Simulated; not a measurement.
# Si2Pt2Th, PBEsol: a self-consistent calculation at fixed positions

Program: an electronic-structure code (development build), plane waves with its own PAW datasets. The cell is strained, with displaced atoms. It was generated, and needn't be a real material.

## Input

Lengths are in Å, energies in eV and positions fractional. Keys for the starting density, mixing and convergence are left out.

```yaml
crystal:
  lattice:
    - [0.000637, 4.263381, 0.01129]
    - [4.286592, 0.000637, 0.01078]
    - [2.13122, 2.119029, -4.933223]
  atoms:
    - { symbol: Si, position: [0.373329, 0.381582, 0.258421] }
    - { symbol: Si, position: [0.618355, 0.611355, 0.766729] }
    - { symbol: Pt, position: [0.747361, 0.254255, 0.503689] }
    - { symbol: Pt, position: [0.238369, 0.736791, 0.515618] }
    - { symbol: Th, position: [0.01409, 0.000471, 0.999055] }
kpoints:
  mp_grid: { grid: [5, 5, 4], shift: [0.5, 0.0, 0.0] }
magnetization:
  spin_polarized: false
scf:
  occupations: { method: fermi_dirac }
  lower_state_search: "off"
hamiltonian:
  pseudopotentials: { kind: paw }
  xc: pbesol
basis:
  ecutwfc: 420
```

## Result

- Free energy: -39072.0564 eV per cell, -7814.4113 eV per atom (its zero depends on the PAW datasets)
- Energy extrapolated to zero smearing: -39072.0176 eV per cell
- Valence electrons: 56
- k-points at the start of the run: 51
- Spin: not polarised

Electrons near each atom are the smooth valence density's integral over a sphere (radii in Å: Si 1.40, Pt 1.40, Th 1.40). The spheres may overlap, only waves up to 11 Å⁻¹ are summed, and the values aren't ionic charges.

| Atom | Electrons |
|---|---|
| Si 1 | 3.77 |
| Si 2 | 3.75 |
| Pt 3 | 17.23 |
| Pt 4 | 17.23 |
| Th 5 | 8.50 |

Long-wave Fourier components of the smooth valence density, as its integral over the cell times exp(-iG·r), in electrons:

| h k l | d, Å | Re | Im |
|---|---|---|---|
| 0 0 1 | 4.944 | -21.7 | 1.83 |
| 0 1 0 | 3.940 | 1.59 | -0.12 |
| 0 1 1 | 3.926 | 3.79 | 0.15 |
| 1 0 0 | 3.922 | 3.90 | -0.57 |
| 1 0 1 | 3.908 | 3.41 | -0.36 |
| 1 1 1 | 3.023 | -15.9 | -0.68 |
| 1 -1 0 | 3.022 | -16.0 | -0.69 |
| 0 1 -1 | 2.619 | 5.26 | 0.21 |
| 1 0 -1 | 2.614 | 2.30 | -0.30 |
| 0 1 2 | 2.607 | 3.95 | -0.13 |
| 1 0 2 | 2.601 | 2.60 | -0.24 |
| 1 1 0 | 2.588 | 21.2 | 1.13 |
| 1 -1 -1 | 2.579 | 21.0 | 1.20 |
| 1 -1 1 | 2.579 | 21.1 | -1.02 |

This state isn't known to be the ground state.
